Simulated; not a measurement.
# S8P8, revPBE: a self-consistent calculation at fixed positions

Program: an electronic-structure code (development build), plane waves with its own PAW datasets. The cell matches entry 2106562 of the Crystallography Open Database, at 1.009 times its volume per atom.

## Input

Lengths are in Å, energies in eV and positions fractional. Keys for the starting density, mixing and convergence are left out.

```yaml
crystal:
  lattice:
    - [4.90055318, 4.53743779, 0.0]
    - [4.90055318, -4.53743779, 0.0]
    - [1.92422069, 0.0, -8.55932193]
  atoms:
    - { symbol: S, position: [0.538, 0.462, 0.25] }
    - { symbol: S, position: [0.462, 0.538, 0.75] }
    - { symbol: P, position: [0.5362, 0.764, 0.13] }
    - { symbol: P, position: [0.236, 0.4638, 0.37] }
    - { symbol: P, position: [0.4638, 0.236, 0.87] }
    - { symbol: P, position: [0.764, 0.5362, 0.63] }
    - { symbol: S, position: [0.0508, 0.9492, 0.25] }
    - { symbol: S, position: [0.9492, 0.0508, 0.75] }
    - { symbol: S, position: [0.4905, 0.9015, 0.3343] }
    - { symbol: S, position: [0.0985, 0.5095, 0.1657] }
    - { symbol: S, position: [0.5095, 0.0985, 0.6657] }
    - { symbol: S, position: [0.9015, 0.4905, 0.8343] }
    - { symbol: P, position: [0.2007, 0.7959, 0.4334] }
    - { symbol: P, position: [0.2041, 0.7993, 0.0666] }
    - { symbol: P, position: [0.7993, 0.2041, 0.5666] }
    - { symbol: P, position: [0.7959, 0.2007, 0.9334] }
kpoints:
  mp_grid: { grid: [3, 3, 2], shift: [0.5, 0.5, 0.0] }
magnetization:
  spin_polarized: false
scf:
  occupations: { method: fermi_dirac }
  lower_state_search: "off"
hamiltonian:
  pseudopotentials: { kind: paw }
  xc: revpbe
basis:
  ecutwfc: 420
```

## Result

- Free energy: -13302.7586 eV per cell, -831.4224 eV per atom (its zero depends on the PAW datasets)
- Energy extrapolated to zero smearing: -13302.7586 eV per cell
- Valence electrons: 88
- k-points at the start of the run: 8
- Spin: not polarised

Electrons near each atom are the smooth valence density's integral over a sphere (radii in Å: S 1.32, P 1.39). The spheres may overlap, only waves up to 11 Å⁻¹ are summed, and the values aren't ionic charges.

| Atom | Electrons |
|---|---|
| S 1 | 5.49 |
| S 2 | 5.49 |
| P 3 | 4.78 |
| P 4 | 4.78 |
| P 5 | 4.78 |
| P 6 | 4.78 |
| S 7 | 5.50 |
| S 8 | 5.50 |
| S 9 | 5.51 |
| S 10 | 5.51 |
| S 11 | 5.51 |
| S 12 | 5.51 |
| P 13 | 4.79 |
| P 14 | 4.79 |
| P 15 | 4.79 |
| P 16 | 4.79 |

Long-wave Fourier components of the smooth valence density, as its integral over the cell times exp(-iG·r), in electrons:

| h k l | d, Å | Re | Im |
|---|---|---|---|
| 0 1 0 | 6.582 | -4.38 | 0.00 |
| 1 0 0 | 6.582 | -4.38 | 0.00 |
| 0 1 1 | 5.646 | 12.5 | 0.00 |
| 1 0 1 | 5.646 | -12.5 | 0.00 |
| 0 1 -1 | 4.874 | -17.3 | 0.00 |
| 1 0 -1 | 4.874 | 17.3 | 0.00 |
| 1 1 0 | 4.781 | 12.6 | 0.00 |
| 1 -1 0 | 4.537 | -8.34 | 0.00 |
| 0 0 2 | 4.280 | -16.6 | 0.00 |
| 1 -1 1 | 4.009 | 4.26 | 0.00 |
| 1 -1 -1 | 4.009 | -4.26 | 0.00 |
| 0 1 2 | 3.865 | 6.03 | 0.00 |
| 1 0 2 | 3.865 | 6.03 | 0.00 |
| 1 1 2 | 3.606 | -3.35 | 0.00 |

This state isn't known to be the ground state.
